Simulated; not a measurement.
# TeTh, PBEsol with spin-orbit coupling: a self-consistent calculation at fixed positions

Program: an electronic-structure code (development build), plane waves with its own PAW datasets. The cell is a known structure type with other elements put in, at an estimated volume, with no exact symmetry. It was generated, and needn't be a real material.

## Input

Lengths are in Å, energies in eV and positions fractional. Keys for the starting density, mixing and convergence are left out.

```yaml
crystal:
  lattice:
    - [-0.00259825, 3.07258841, 3.11828063]
    - [3.09369165, 0.04830826, 3.06737412]
    - [3.10396111, 3.03195135, 0.03803979]
  atoms:
    - { symbol: Te, position: [0.487887, 0.500338, 0.483158] }
    - { symbol: Th, position: [0.986412, 0.990011, 0.014718] }
kpoints:
  mp_grid: { grid: [5, 5, 5], shift: [0.0, 0.0, 0.5] }
magnetization:
  noncollinear: true
  spin_orbit: true
scf:
  occupations: { method: gaussian, width: 0.038 }
hamiltonian:
  pseudopotentials: { kind: paw_fr }
  xc: pbesol
basis:
  ecutwfc: 420
```

## Result

- Free energy: -20033.8431 eV per cell, -10016.9215 eV per atom (its zero depends on the PAW datasets)
- Energy extrapolated to zero smearing: -20033.8421 eV per cell
- Valence electrons: 28
- k-points at the start of the run: 63
- Spin: spinor wavefunctions, with every site's spin moment under 0.01 μB

Electrons near each atom are the smooth valence density's integral over a sphere (radii in Å: Te 1.40, Th 1.40). The spheres may overlap, only waves up to 11 Å⁻¹ are summed, and the values aren't ionic charges.

| Atom | Electrons |
|---|---|
| Te 1 | 14.43 |
| Th 2 | 8.63 |

Long-wave Fourier components of the smooth valence density, as its integral over the cell times exp(-iG·r), in electrons:

| h k l | d, Å | Re | Im |
|---|---|---|---|
| 1 0 0 | 3.578 | -5.57 | -0.38 |
| 1 1 1 | 3.574 | -5.41 | -1.65 |
| 0 0 1 | 3.514 | -5.57 | -1.62 |
| 0 1 0 | 3.499 | -5.60 | 0.35 |
| 0 1 1 | 3.100 | 13.7 | 0.87 |
| 1 1 0 | 3.073 | 13.5 | 1.30 |
| 1 0 1 | 3.027 | 13.1 | 1.67 |
| 2 1 1 | 2.189 | 8.07 | 1.93 |
| 1 0 -1 | 2.187 | 8.30 | 0.08 |
| 1 2 1 | 2.178 | 8.16 | 1.37 |
| 1 1 2 | 2.169 | 7.92 | 1.83 |
| 1 -1 0 | 2.163 | 8.13 | 0.55 |
| 0 1 -1 | 2.126 | 7.85 | -0.48 |
| 1 -1 -1 | 1.870 | -4.67 | 0.21 |

This state isn't known to be the ground state.
